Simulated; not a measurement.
# K2P2Se2, r2SCAN: a self-consistent calculation at fixed positions

Program: an electronic-structure code (development build), plane waves with its own PAW datasets. The cell is a known structure type with other elements put in, at an estimated volume. It was generated, and needn't be a real material.

## Input

Lengths are in Å, energies in eV and positions fractional. Keys for the starting density, mixing and convergence are left out.

```yaml
crystal:
  lattice:
    - [3.214331, 4.002617, 0.0]
    - [3.214331, -4.002617, 0.0]
    - [0.0, 0.0, -6.648933]
  atoms:
    - { symbol: K, position: [0.373, 0.627, 0.75] }
    - { symbol: K, position: [0.627, 0.373, 0.25] }
    - { symbol: P, position: [0.0, 0.0, 0.0] }
    - { symbol: P, position: [0.0, 0.0, 0.5] }
    - { symbol: Se, position: [0.792, 0.208, 0.75] }
    - { symbol: Se, position: [0.208, 0.792, 0.25] }
kpoints:
  mp_grid: { grid: [4, 4, 3], shift: [0.0, 0.0, 0.0] }
magnetization:
  spin_polarized: false
scf:
  occupations: { method: fermi_dirac }
  lower_state_search: "off"
hamiltonian:
  pseudopotentials: { kind: paw }
  xc: r2scan
basis:
  ecutwfc: 500
```

## Result

- Free energy: -15560.2559 eV per cell, -2593.3760 eV per atom (its zero depends on the PAW datasets)
- Energy extrapolated to zero smearing: -15560.1901 eV per cell
- Valence electrons: 60
- k-points at the start of the run: 14
- Spin: not polarised

Electrons near each atom are the smooth valence density's integral over a sphere (radii in Å: K 1.40, P 1.39, Se 1.40). The spheres may overlap, only waves up to 11 Å⁻¹ are summed, and the values aren't ionic charges.

| Atom | Electrons |
|---|---|
| K 1 | 7.83 |
| K 2 | 7.83 |
| P 3 | 4.32 |
| P 4 | 4.32 |
| Se 5 | 15.09 |
| Se 6 | 15.09 |

Long-wave Fourier components of the smooth valence density, as its integral over the cell times exp(-iG·r), in electrons:

| h k l | d, Å | Re | Im |
|---|---|---|---|
| 0 1 0 | 5.013 | 4.40 | 0.00 |
| 1 0 0 | 5.013 | 4.40 | 0.00 |
| 1 -1 0 | 4.003 | -16.8 | 0.00 |
| 0 1 1 | 4.003 | 15.6 | 0.00 |
| 0 1 -1 | 4.003 | -15.6 | 0.00 |
| 1 0 1 | 4.003 | -15.6 | 0.00 |
| 1 0 -1 | 4.003 | 15.6 | 0.00 |
| 1 -1 1 | 3.429 | -22.9 | 0.00 |
| 1 -1 -1 | 3.429 | 22.9 | 0.00 |
| 0 0 2 | 3.325 | -29.8 | 0.00 |
| 1 1 0 | 3.214 | 37.0 | 0.00 |
| 0 1 2 | 2.771 | 4.05 | 0.00 |
| 0 1 -2 | 2.771 | 4.05 | 0.00 |
| 1 0 2 | 2.771 | 4.05 | 0.00 |

This state isn't known to be the ground state.
